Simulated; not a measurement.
# V2Mg2N8Li2, PBE +U: a self-consistent calculation at fixed positions

Program: an electronic-structure code (development build), plane waves with its own PAW datasets. The cell is a known structure type with other elements put in, at an estimated volume. It was generated, and needn't be a real material.

## Input

Lengths are in Å, energies in eV and positions fractional. Keys for the starting density, mixing and convergence are left out.

```yaml
crystal:
  lattice:
    - [2.883913, 4.412899, 0.0]
    - [2.883913, -4.412899, 0.0]
    - [0.0, 0.0, -6.392742]
  atoms:
    - { symbol: V, position: [0.851, 0.149, 0.75], spin: 2.0 }
    - { symbol: V, position: [0.149, 0.851, 0.25], spin: -2.0 }
    - { symbol: Mg, position: [0.5, 0.5, 0.0] }
    - { symbol: Mg, position: [0.5, 0.5, 0.5] }
    - { symbol: "N", position: [0.7335, 0.7717, 0.75] }
    - { symbol: "N", position: [0.2665, 0.2283, 0.25] }
    - { symbol: "N", position: [0.7717, 0.7335, 0.25] }
    - { symbol: "N", position: [0.2283, 0.2665, 0.75] }
    - { symbol: "N", position: [0.2584, 0.7416, 0.4686] }
    - { symbol: "N", position: [0.7416, 0.2584, 0.9686] }
    - { symbol: "N", position: [0.7416, 0.2584, 0.5314] }
    - { symbol: "N", position: [0.2584, 0.7416, 0.0314] }
    - { symbol: Li, position: [0.1641, 0.8359, 0.75] }
    - { symbol: Li, position: [0.8359, 0.1641, 0.25] }
kpoints:
  mp_grid: { grid: [4, 4, 3], shift: [0.0, 0.0, 0.0] }
magnetization:
  spin_polarized: true
scf:
  occupations: { method: tetrahedron }
hamiltonian:
  pseudopotentials: { kind: paw }
  xc: pbe
  hubbard:
    sites: [{ species: V, l: d, u_eff: 3.5 }]
    projectors: all-electron-ortho-atomic
basis:
  ecutwfc: 420
```

## Result

- Free energy: -13141.3556 eV per cell, -938.6683 eV per atom (its zero depends on the PAW datasets)
- Valence electrons: 92
- k-points at the start of the run: 14
- Spin: collinear
- Total spin moment of the cell: about 7.9 μB

Electrons near each atom are the smooth valence density's integral over a sphere (radii in Å: V 1.40, Mg 1.40, N 1.02, Li 1.40). The spheres may overlap, only waves up to 11 Å⁻¹ are summed, and the values aren't ionic charges. The spin moments are the program's own, from other spheres that don't overlap.

| Atom | Electrons | Spin moment, μB |
|---|---|---|
| V 1 | 14.32 | -0.24 |
| V 2 | 14.32 | -0.24 |
| Mg 3 | 9.47 | 0.03 |
| Mg 4 | 9.47 | 0.03 |
| N 5 | 4.72 | 0.78 |
| N 6 | 4.72 | 0.78 |
| N 7 | 4.72 | 0.78 |
| N 8 | 4.72 | 0.78 |
| N 9 | 4.81 | 0.67 |
| N 10 | 4.81 | 0.67 |
| N 11 | 4.81 | 0.67 |
| N 12 | 4.81 | 0.67 |
| Li 13 | 3.30 | 0.02 |
| Li 14 | 3.30 | 0.02 |

Long-wave Fourier components of the smooth valence density, as its integral over the cell times exp(-iG·r), in electrons:

| h k l | d, Å | Re | Im |
|---|---|---|---|
| 0 1 0 | 4.828 | -2.56 | 0.00 |
| 1 0 0 | 4.828 | -2.56 | 0.00 |
| 1 -1 0 | 4.413 | 7.83 | 0.00 |
| 0 1 1 | 3.853 | 15.0 | 0.00 |
| 0 1 -1 | 3.853 | -15.0 | 0.00 |
| 1 0 1 | 3.853 | -15.0 | 0.00 |
| 1 0 -1 | 3.853 | 15.0 | 0.00 |
| 1 -1 1 | 3.632 | -17.5 | 0.00 |
| 1 -1 -1 | 3.632 | 17.5 | 0.00 |
| 0 0 2 | 3.196 | -7.65 | 0.00 |
| 1 1 0 | 2.884 | 34.0 | 0.00 |
| 0 1 2 | 2.665 | -25.0 | 0.00 |
| 0 1 -2 | 2.665 | -25.0 | 0.00 |
| 1 0 2 | 2.665 | -25.0 | 0.00 |

This state isn't known to be the ground state.
